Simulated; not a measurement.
# Na4I2O, PBE: a self-consistent calculation at fixed positions

Program: an electronic-structure code (development build), plane waves with its own PAW datasets. The cell is a crystal's, with a point defect. It was generated, and needn't be a real material. It carries a charge of -1 e.

## Input

Lengths are in Å, energies in eV and positions fractional. Keys for the starting density, mixing and convergence are left out.

```yaml
crystal:
  lattice:
    - [-0.022133, 4.615613, -0.013831]
    - [4.605703, -0.022133, -0.007696]
    - [2.304965, 2.320428, -7.979106]
  atoms:
    - { symbol: Na, position: [0.416338, 0.341879, 0.267187] }
    - { symbol: I, position: [0.666358, 0.649815, 0.757221] }
    - { symbol: Na, position: [0.142217, 0.157959, 0.690339] }
    - { symbol: Na, position: [0.77817, 0.820014, 0.327538] }
    - { symbol: I, position: [0.484099, 0.011947, 0.056042] }
    - { symbol: Na, position: [0.037289, 0.500749, 0.975085] }
    - { symbol: O, position: [0.959153, 0.993698, 0.975846] }
kpoints:
  mp_grid: { grid: [4, 4, 3], shift: [0.5, 0.5, 0.5] }
magnetization:
  spin_polarized: false
scf:
  occupations: { method: fermi_dirac }
  lower_state_search: "off"
hamiltonian:
  pseudopotentials: { kind: paw }
  xc: pbe
total_charge: -1
basis:
  ecutwfc: 420
```

## Result

- Free energy: -21532.6922 eV per cell, -3076.0989 eV per atom (its zero depends on the PAW datasets)
- Energy extrapolated to zero smearing: -21532.6504 eV per cell
- Valence electrons: 77
- k-points at the start of the run: 24
- Spin: not polarised

Electrons near each atom are the smooth valence density's integral over a sphere (radii in Å: Na 1.40, I 1.40, O 0.95). The spheres may overlap, only waves up to 11 Å⁻¹ are summed, and the values aren't ionic charges.

| Atom | Electrons |
|---|---|
| Na 1 | 8.49 |
| I 2 | 15.28 |
| Na 3 | 8.35 |
| Na 4 | 8.33 |
| I 5 | 15.31 |
| Na 6 | 8.50 |
| O 7 | 5.63 |

Long-wave Fourier components of the smooth valence density, as the integral over the cell of the density times exp(-iG·r), in electrons:

| h k l | d, Å | Re | Im |
|---|---|---|---|
| 0 0 1 | 7.968 | 21.5 | 4.38 |
| 1 0 1 | 4.440 | -5.23 | 7.50 |
| 0 1 1 | 4.428 | 1.79 | -7.83 |
| 1 0 0 | 4.426 | -7.49 | 7.41 |
| 0 1 0 | 4.420 | 6.35 | 3.96 |
| 0 0 2 | 3.984 | -7.64 | -0.34 |
| 1 0 2 | 3.494 | -0.01 | -0.45 |
| 0 1 2 | 3.486 | 3.13 | -12.9 |
| 0 1 -1 | 3.474 | 10.3 | 5.96 |
| 1 0 -1 | 3.474 | 1.69 | -11.0 |
| 1 -1 0 | 3.276 | 17.7 | -1.14 |
| 1 1 1 | 3.244 | 16.6 | 3.62 |
| 1 -1 1 | 3.032 | -19.0 | 7.93 |
| 1 -1 -1 | 3.028 | -15.0 | -7.98 |

This state isn't known to be the ground state.
